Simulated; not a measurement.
# Ba4C2, PBE: a self-consistent calculation at fixed positions

Program: an electronic-structure code (development build), plane waves with its own PAW datasets. The cell is a known structure type with other elements put in, at an estimated volume. It was generated, and needn't be a real material.

## Input

Lengths are in Å, energies in eV and positions fractional. Keys for the starting density, mixing and convergence are left out.

```yaml
crystal:
  lattice:
    - [0.0, 4.869025, 0.0]
    - [4.869025, 0.0, 0.0]
    - [2.434513, 2.434513, -8.238429]
  atoms:
    - { symbol: Ba, position: [0.5, 0.0, 0.0] }
    - { symbol: Ba, position: [0.0, 0.5, 0.0] }
    - { symbol: Ba, position: [0.325, 0.325, 0.35] }
    - { symbol: Ba, position: [0.675, 0.675, 0.65] }
    - { symbol: C, position: [0.136, 0.136, 0.728] }
    - { symbol: C, position: [0.864, 0.864, 0.272] }
kpoints:
  mp_grid: { grid: [4, 4, 3], shift: [0.5, 0.5, 0.5] }
magnetization:
  spin_polarized: false
scf:
  occupations: { method: gaussian, width: 0.0102 }
  lower_state_search: "off"
hamiltonian:
  pseudopotentials: { kind: paw }
  xc: pbe
basis:
  ecutwfc: 420
```

## Result

- Free energy: -24293.7755 eV per cell, -4048.9626 eV per atom (its zero depends on the PAW datasets)
- Energy extrapolated to zero smearing: -24293.7750 eV per cell
- Valence electrons: 48
- k-points at the start of the run: 16
- Spin: not polarised

Electrons near each atom are the smooth valence density's integral over a sphere (radii in Å: Ba 1.40, C 1.06). The spheres may overlap, only waves up to 11 Å⁻¹ are summed, and the values aren't ionic charges.

| Atom | Electrons |
|---|---|
| Ba 1 | 7.46 |
| Ba 2 | 7.46 |
| Ba 3 | 7.36 |
| Ba 4 | 7.36 |
| C 5 | 3.18 |
| C 6 | 3.18 |

Long-wave Fourier components of the smooth valence density, as its integral over the cell times exp(-iG·r), in electrons:

| h k l | d, Å | Re | Im |
|---|---|---|---|
| 0 0 1 | 8.238 | 5.91 | 0.00 |
| 0 1 0 | 4.669 | -0.99 | 0.00 |
| 0 1 1 | 4.669 | -1.00 | 0.00 |
| 1 0 0 | 4.669 | -0.99 | 0.00 |
| 1 0 1 | 4.669 | -1.00 | 0.00 |
| 0 0 2 | 4.119 | 1.15 | 0.00 |
| 0 1 -1 | 3.643 | 4.18 | 0.00 |
| 1 0 2 | 3.643 | 4.18 | 0.00 |
| 1 0 -1 | 3.643 | 4.18 | 0.00 |
| 0 1 2 | 3.643 | 4.18 | 0.00 |
| 1 1 1 | 3.443 | 5.57 | 0.00 |
| 1 -1 0 | 3.443 | 5.57 | 0.00 |
| 1 1 0 | 3.177 | -12.6 | 0.00 |
| 1 1 2 | 3.177 | -12.6 | 0.00 |

This state isn't known to be the ground state.
